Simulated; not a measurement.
# Mn2Sn2Sr2Rh, PBEsol: a self-consistent calculation at fixed positions

Program: an electronic-structure code (development build), plane waves with its own PAW datasets. The cell is a crystal's, with a point defect. It was generated, and needn't be a real material.

## Input

Lengths are in Å, energies in eV and positions fractional. Keys for the starting density, mixing and convergence are left out.

```yaml
crystal:
  lattice:
    - [4.882846, 0.073404, 0.08607]
    - [0.073404, 4.733523, -0.044579]
    - [0.143046, -0.07409, 8.103333]
  atoms:
    - { symbol: Mn, position: [0.003602, 0.987791, 0.995156] }
    - { symbol: Mn, position: [0.52564, 0.526883, 0.022] }
    - { symbol: Sn, position: [0.00523, 0.517208, 0.726055] }
    - { symbol: Sn, position: [0.508502, 0.023396, 0.345027] }
    - { symbol: Sr, position: [0.020702, 0.471958, 0.222487] }
    - { symbol: Sr, position: [0.515815, 0.989301, 0.791954] }
    - { symbol: Rh, position: [0.492045, 0.5199, 0.42769] }
kpoints:
  mp_grid: { grid: [4, 4, 3], shift: [0.5, 0.0, 0.0] }
magnetization:
  spin_polarized: false
scf:
  occupations: { method: fermi_dirac, width: 0.0308 }
  lower_state_search: "off"
hamiltonian:
  pseudopotentials: { kind: paw }
  xc: pbesol
basis:
  ecutwfc: 420
```

## Result

- Free energy: -32953.4402 eV per cell, -4707.6343 eV per atom (its zero depends on the PAW datasets)
- Energy extrapolated to zero smearing: -32953.4071 eV per cell
- Valence electrons: 95
- k-points at the start of the run: 24
- Spin: not polarised

Electrons near each atom are the smooth valence density's integral over a sphere (radii in Å: Mn 1.40, Sn 1.40, Sr 1.40, Rh 1.40). The spheres may overlap, only waves up to 11 Å⁻¹ are summed, and the values aren't ionic charges.

| Atom | Electrons |
|---|---|
| Mn 1 | 14.06 |
| Mn 2 | 14.02 |
| Sn 3 | 12.08 |
| Sn 4 | 12.36 |
| Sr 5 | 8.20 |
| Sr 6 | 8.14 |
| Rh 7 | 16.29 |

Long-wave Fourier components of the smooth valence density, as its integral over the cell times exp(-iG·r), in electrons:

| h k l | d, Å | Re | Im |
|---|---|---|---|
| 0 0 1 | 8.098 | 8.60 | -6.61 |
| 1 0 0 | 4.879 | -14.0 | 1.07 |
| 0 1 0 | 4.731 | -13.8 | 3.72 |
| 1 0 1 | 4.247 | 15.3 | 16.3 |
| 0 1 -1 | 4.120 | 11.4 | 0.40 |
| 1 0 -1 | 4.115 | 16.4 | -12.1 |
| 0 1 1 | 4.051 | 5.64 | 3.71 |
| 0 0 2 | 4.049 | 7.21 | 15.3 |
| 1 1 0 | 3.450 | 5.09 | -0.90 |
| 1 -1 0 | 3.345 | 5.74 | 1.92 |
| 1 1 1 | 3.187 | 13.5 | -10.6 |
| 1 0 2 | 3.172 | -11.7 | -18.5 |
| 1 1 -1 | 3.162 | 15.5 | 4.06 |
| 1 -1 1 | 3.134 | 16.7 | -9.04 |

This state isn't known to be the ground state.
